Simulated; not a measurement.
# KBr, r2SCAN: a self-consistent calculation at fixed positions

Program: an electronic-structure code (development build), plane waves with its own PAW datasets. The cell is a known structure type with other elements put in, then strained and with its atoms displaced. It was generated, and needn't be a real material.

## Input

Lengths are in Å, energies in eV and positions fractional. Keys for the starting density, mixing and convergence are left out.

```yaml
crystal:
  lattice:
    - [-0.013062, 3.282731, 3.250384]
    - [3.286795, 0.016241, 3.221081]
    - [3.316611, 3.283243, -0.013575]
  atoms:
    - { symbol: K, position: [0.948834, 0.123866, 0.900678] }
    - { symbol: Br, position: [0.522063, 0.535145, 0.44698] }
kpoints:
  mp_grid: { grid: [5, 5, 5], shift: [0.0, 0.0, 0.0] }
magnetization:
  spin_polarized: false
scf:
  occupations: { method: fermi_dirac, width: 0.0352 }
  lower_state_search: "off"
hamiltonian:
  pseudopotentials: { kind: paw }
  xc: r2scan
basis:
  ecutwfc: 500
```

## Result

- Free energy: -4339.1614 eV per cell, -2169.5807 eV per atom (its zero depends on the PAW datasets)
- Energy extrapolated to zero smearing: -4339.1614 eV per cell
- Valence electrons: 16
- k-points at the start of the run: 63
- Spin: not polarised

Electrons near each atom are the smooth valence density's integral over a sphere (radii in Å: K 1.40, Br 1.40). The spheres may overlap, only waves up to 11 Å⁻¹ are summed, and the values aren't ionic charges.

| Atom | Electrons |
|---|---|
| K 1 | 7.85 |
| Br 2 | 6.14 |

Long-wave Fourier components of the smooth valence density, as its integral over the cell times exp(-iG·r), in electrons:

| h k l | d, Å | Re | Im |
|---|---|---|---|
| 0 0 1 | 3.798 | 0.96 | 2.17 |
| 1 0 0 | 3.798 | 1.61 | 2.49 |
| 1 1 1 | 3.777 | 1.80 | 1.11 |
| 0 1 0 | 3.752 | 0.27 | -3.32 |
| 0 1 1 | 3.308 | 8.85 | -0.45 |
| 1 0 1 | 3.275 | 6.53 | 5.05 |
| 1 1 0 | 3.242 | 7.98 | -3.56 |
| 1 1 2 | 2.333 | 4.09 | 3.14 |
| 1 0 -1 | 2.331 | 4.94 | -1.80 |
| 1 -1 0 | 2.321 | 3.17 | 3.47 |
| 2 1 1 | 2.310 | 4.71 | 1.52 |
| 1 2 1 | 2.300 | 4.42 | -2.48 |
| 0 1 -1 | 2.299 | 1.82 | -4.40 |
| 0 1 2 | 1.998 | 1.98 | 1.03 |

This state isn't known to be the ground state.
